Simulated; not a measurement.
# Sn3Rh3Tm3, a composed functional: a self-consistent calculation at fixed positions

Program: an electronic-structure code (development build), plane waves with its own PAW datasets. The cell matches entry 7222604 of the Crystallography Open Database, at 0.995 times its volume per atom.

## Input

Lengths are in Å, energies in eV and positions fractional. Keys for the starting density, mixing and convergence are left out.

```yaml
crystal:
  lattice:
    - [3.761918, 6.51583, 0.0]
    - [-3.761918, 6.51583, 0.0]
    - [0.0, 0.0, 3.683555]
  atoms:
    - { symbol: Sn, position: [0.7349, 0.2651, 0.5] }
    - { symbol: Sn, position: [0.2651, 0.0, 0.5] }
    - { symbol: Sn, position: [0.0, 0.7349, 0.5] }
    - { symbol: Rh, position: [0.3333, 0.3334, 0.5] }
    - { symbol: Rh, position: [0.6667, 0.6666, 0.5] }
    - { symbol: Tm, position: [0.40225, 0.59775, 0.0] }
    - { symbol: Tm, position: [0.59775, 0.0, 0.0] }
    - { symbol: Tm, position: [0.0, 0.40225, 0.0] }
    - { symbol: Rh, position: [0.0, 0.0, 0.0] }
kpoints:
  mp_grid: { grid: [3, 3, 5], shift: [0.0, 0.0, 0.0] }
magnetization:
  spin_polarized: false
scf:
  occupations: { method: fermi_dirac, width: 0.1429 }
  lower_state_search: "off"
hamiltonian:
  pseudopotentials: { kind: paw }
  xc: { exchange: { rpw86: 0.14, b88: 0.86 }, correlation: pbesol }
basis:
  ecutwfc: 420
```

## Result

- Free energy: -76366.3248 eV per cell, -8485.1472 eV per atom (its zero depends on the PAW datasets)
- Energy extrapolated to zero smearing: -76365.3620 eV per cell
- Valence electrons: 162
- k-points at the start of the run: 12
- Spin: not polarised

Electrons near each atom are the smooth valence density's integral over a sphere (radii in Å: Sn 1.40, Rh 1.40, Tm 1.40). The spheres may overlap, only waves up to 11 Å⁻¹ are summed, and the values aren't ionic charges.

| Atom | Electrons |
|---|---|
| Sn 1 | 12.48 |
| Sn 2 | 12.48 |
| Sn 3 | 12.48 |
| Rh 4 | 16.35 |
| Rh 5 | 16.35 |
| Tm 6 | 20.99 |
| Tm 7 | 20.99 |
| Tm 8 | 20.99 |
| Rh 9 | 16.48 |

Long-wave Fourier components of the smooth valence density, as its integral over the cell times exp(-iG·r), in electrons:

| h k l | d, Å | Re | Im |
|---|---|---|---|
| 0 1 0 | 6.516 | -3.34 | 0.00 |
| 1 0 0 | 6.516 | -3.32 | 0.00 |
| 1 1 0 | 6.516 | -3.32 | 0.00 |
| 1 -1 0 | 3.762 | 3.59 | 15.9 |
| 1 2 0 | 3.762 | 3.59 | 15.9 |
| 2 1 0 | 3.762 | 3.59 | -15.9 |
| 0 0 1 | 3.684 | 11.4 | 0.00 |
| 0 2 0 | 3.258 | 19.1 | 0.00 |
| 2 0 0 | 3.258 | 19.1 | 0.00 |
| 2 2 0 | 3.258 | 19.1 | 0.00 |
| 0 1 1 | 3.207 | 5.40 | 0.00 |
| 0 1 -1 | 3.207 | 5.40 | 0.00 |
| 1 0 1 | 3.207 | 5.39 | 0.00 |
| 1 0 -1 | 3.207 | 5.39 | 0.00 |

This state isn't known to be the ground state.
